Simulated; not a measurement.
# Sm2Pt4, PBE0: a self-consistent calculation at fixed positions

Program: an electronic-structure code (development build), plane waves with its own PAW datasets. The cell is a known structure type with other elements put in, at an estimated volume. It was generated, and needn't be a real material.

## Input

Lengths are in Å, energies in eV and positions fractional. Keys for the starting density, mixing and convergence are left out.

```yaml
crystal:
  lattice:
    - [0.0, 3.859352, 3.859352]
    - [3.859352, 0.0, 3.859352]
    - [3.859352, 3.859352, 0.0]
  atoms:
    - { symbol: Sm, position: [0.0, 0.0, 0.0], spin: 5.0 }
    - { symbol: Sm, position: [0.25, 0.25, 0.25], spin: 5.0 }
    - { symbol: Pt, position: [0.625, 0.625, 0.625], spin: 0.0 }
    - { symbol: Pt, position: [0.125, 0.625, 0.625], spin: 0.0 }
    - { symbol: Pt, position: [0.625, 0.625, 0.125], spin: 0.0 }
    - { symbol: Pt, position: [0.625, 0.125, 0.625], spin: 0.0 }
kpoints:
  mp_grid: { grid: [2, 2, 2], shift: [0, 0, 0] }
magnetization:
  spin_polarized: true
scf:
  occupations: { method: fermi_dirac }
hamiltonian:
  pseudopotentials: { kind: paw }
  xc: pbe0
basis:
  ecutwfc: 420
```

## Result

The hybrid ran on the mesh above. Its free energy and density were then corrected to a 4×4×4 mesh, by adding the change that a PBE run showed between the two meshes.

- Free energy: -66586.0761 eV per cell, -11097.6794 eV per atom (its zero depends on the PAW datasets)
- Valence electrons: 104
- Spin: collinear
- Total spin moment of the cell: about 10.9 μB

Electrons near each atom are the smooth valence density's integral over a sphere (radii in Å: Sm 1.40, Pt 1.40). The spheres may overlap, only waves up to 11 Å⁻¹ are summed, and the values aren't ionic charges. The spin moments are the program's own, from other spheres that don't overlap.

| Atom | Electrons | Spin moment, μB |
|---|---|---|
| Sm 1 | 13.86 | 5.94 |
| Sm 2 | 13.86 | 5.94 |
| Pt 3 | 17.13 | -0.26 |
| Pt 4 | 17.13 | -0.26 |
| Pt 5 | 17.13 | -0.28 |
| Pt 6 | 17.13 | -0.28 |

Long-wave Fourier components of the smooth valence density, as its integral over the cell times exp(-iG·r), in electrons:

| h k l | d, Å | Re | Im |
|---|---|---|---|
| 0 0 1 | 4.456 | -8.35 | 8.35 |
| 0 1 0 | 4.456 | -8.35 | 8.35 |
| 1 0 0 | 4.456 | -8.36 | 8.36 |
| 1 1 1 | 4.456 | -8.36 | -8.36 |
| 0 1 -1 | 2.729 | 15.9 | 0.00 |
| 1 0 -1 | 2.729 | 15.9 | 0.00 |
| 1 1 2 | 2.729 | 15.9 | 0.00 |
| 1 2 1 | 2.729 | 15.9 | 0.00 |
| 1 -1 0 | 2.729 | 15.9 | 0.00 |
| 2 1 1 | 2.729 | 15.8 | 0.00 |
| 0 1 2 | 2.327 | 18.1 | 18.1 |
| 0 2 1 | 2.327 | 18.1 | 18.1 |
| 1 0 2 | 2.327 | 18.1 | 18.1 |
| 1 1 -1 | 2.327 | 18.1 | -18.1 |

A later search on this cell and these settings reached a lower state, so the state above isn't the ground state. A hybrid can settle in a wrong state on a partly filled d or f shell, so these values are doubtful.
